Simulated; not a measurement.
# Te2LuBi, r2SCANh: a self-consistent calculation at fixed positions

Program: an electronic-structure code (development build), plane waves with its own PAW datasets. The cell is a known structure type with other elements put in, then strained and with its atoms displaced. It was generated, and needn't be a real material.

## Input

Lengths are in Å, energies in eV and positions fractional. Keys for the starting density, mixing and convergence are left out.

```yaml
crystal:
  lattice:
    - [4.249735, 0.000398, 0.00012]
    - [-2.124523, 3.679359, -0.000293]
    - [-1.0e-06, -2.453549, 8.098316]
  atoms:
    - { symbol: Te, position: [0.20015, 0.486345, 0.685255] }
    - { symbol: Te, position: [0.732527, 0.464219, 0.30807] }
    - { symbol: Lu, position: [0.536468, 0.026631, 0.501052] }
    - { symbol: Bi, position: [0.985839, 0.013223, 0.975816] }
kpoints:
  mp_grid: { grid: [3, 3, 1], shift: [0, 0, 0] }
magnetization:
  spin_polarized: false
scf:
  occupations: { method: fermi_dirac, width: 0.0767 }
hamiltonian:
  pseudopotentials: { kind: paw }
  xc: r2scanh
basis:
  ecutwfc: 500
```

## Result

The hybrid ran on the mesh above. Its free energy and density were then corrected to a 5×5×3 mesh, by adding the change that an r2SCAN run showed between the two meshes.

- Free energy: -41142.9396 eV per cell, -10285.7349 eV per atom (its zero depends on the PAW datasets)
- Valence electrons: 72
- k-points at the start of the run: 5
- Spin: not polarised

Electrons near each atom are the smooth valence density's integral over a sphere (radii in Å: Te 1.40, Lu 1.40, Bi 1.40). The spheres may overlap, only waves up to 11 Å⁻¹ are summed, and the values aren't ionic charges.

| Atom | Electrons |
|---|---|
| Te 1 | 14.32 |
| Te 2 | 14.31 |
| Lu 3 | 23.04 |
| Bi 4 | 12.58 |

Long-wave Fourier components of the smooth valence density, as its integral over the cell times exp(-iG·r), in electrons:

| h k l | d, Å | Re | Im |
|---|---|---|---|
| 0 0 1 | 8.098 | -21.1 | 1.92 |
| 0 0 2 | 4.049 | 12.9 | 2.11 |
| 1 0 0 | 3.639 | -6.97 | 5.66 |
| 1 -1 0 | 3.638 | -13.5 | 2.53 |
| 0 1 -1 | 3.638 | -0.06 | 2.17 |
| 1 0 -1 | 3.522 | 7.06 | -8.64 |
| 1 -1 1 | 3.522 | 9.10 | 0.20 |
| 0 1 0 | 3.521 | 6.26 | -7.21 |
| 1 0 1 | 3.148 | 41.9 | 1.82 |
| 0 1 -2 | 3.147 | 37.8 | -4.35 |
| 1 -1 -1 | 3.147 | 45.1 | -0.14 |
| 1 0 -2 | 2.934 | 2.28 | 4.00 |
| 1 -1 2 | 2.934 | 4.78 | 6.23 |
| 0 1 1 | 2.933 | -3.38 | 4.52 |

This state isn't known to be the ground state.
